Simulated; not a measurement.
# S2Ag2, PBE with spin-orbit coupling: a self-consistent calculation at fixed positions

Program: an electronic-structure code (development build), plane waves with its own PAW datasets. The cell is a known structure type with other elements put in, at an estimated volume. It was generated, and needn't be a real material.

## Input

Lengths are in Å, energies in eV and positions fractional. Keys for the starting density, mixing and convergence are left out.

```yaml
crystal:
  lattice:
    - [3.834563, 0.0, 0.0]
    - [1.917282, -5.413084, 0.0]
    - [0.0, 0.0, -4.397747]
  atoms:
    - { symbol: S, position: [0.1424, 0.7152, 0.75] }
    - { symbol: S, position: [0.8576, 0.2848, 0.25] }
    - { symbol: Ag, position: [0.426, 0.148, 0.75] }
    - { symbol: Ag, position: [0.574, 0.852, 0.25] }
kpoints:
  mp_grid: { grid: [5, 4, 4], shift: [0.0, 0.0, 0.0] }
magnetization:
  noncollinear: true
  spin_orbit: true
scf:
  occupations: { method: fermi_dirac, width: 0.0469 }
hamiltonian:
  pseudopotentials: { kind: paw_fr }
  xc: pbe
basis:
  ecutwfc: 420
```

## Result

- Free energy: -16987.7656 eV per cell, -4246.9414 eV per atom (its zero depends on the PAW datasets)
- Energy extrapolated to zero smearing: -16987.7426 eV per cell
- Valence electrons: 50
- k-points at the start of the run: 33
- Spin: spinor wavefunctions, with every site's spin moment under 0.01 μB

Electrons near each atom are the smooth valence density's integral over a sphere (radii in Å: S 1.32, Ag 1.40). The spheres may overlap, only waves up to 11 Å⁻¹ are summed, and the values aren't ionic charges.

| Atom | Electrons |
|---|---|
| S 1 | 4.92 |
| S 2 | 4.92 |
| Ag 3 | 17.83 |
| Ag 4 | 17.83 |

Long-wave Fourier components of the smooth valence density, as its integral over the cell times exp(-iG·r), in electrons:

| h k l | d, Å | Re | Im |
|---|---|---|---|
| 0 1 0 | 5.413 | 17.7 | 0.00 |
| 1 0 0 | 3.615 | -21.1 | 0.00 |
| 1 1 0 | 3.615 | -21.1 | 0.00 |
| 0 1 1 | 3.413 | 15.9 | 0.00 |
| 0 1 -1 | 3.413 | -15.9 | 0.00 |
| 1 0 1 | 2.792 | 14.1 | 0.00 |
| 1 0 -1 | 2.792 | -14.1 | 0.00 |
| 1 1 1 | 2.792 | -14.1 | 0.00 |
| 1 1 -1 | 2.792 | 14.1 | 0.00 |
| 0 2 0 | 2.707 | -10.3 | 0.00 |
| 1 2 0 | 2.628 | -7.48 | 0.00 |
| 1 -1 0 | 2.628 | -7.49 | 0.00 |
| 0 2 1 | 2.305 | 20.3 | 0.00 |
| 0 2 -1 | 2.305 | -20.3 | 0.00 |

A later search on this cell and these settings reached a state 7.3 meV per atom lower, so the state above isn't the ground state.
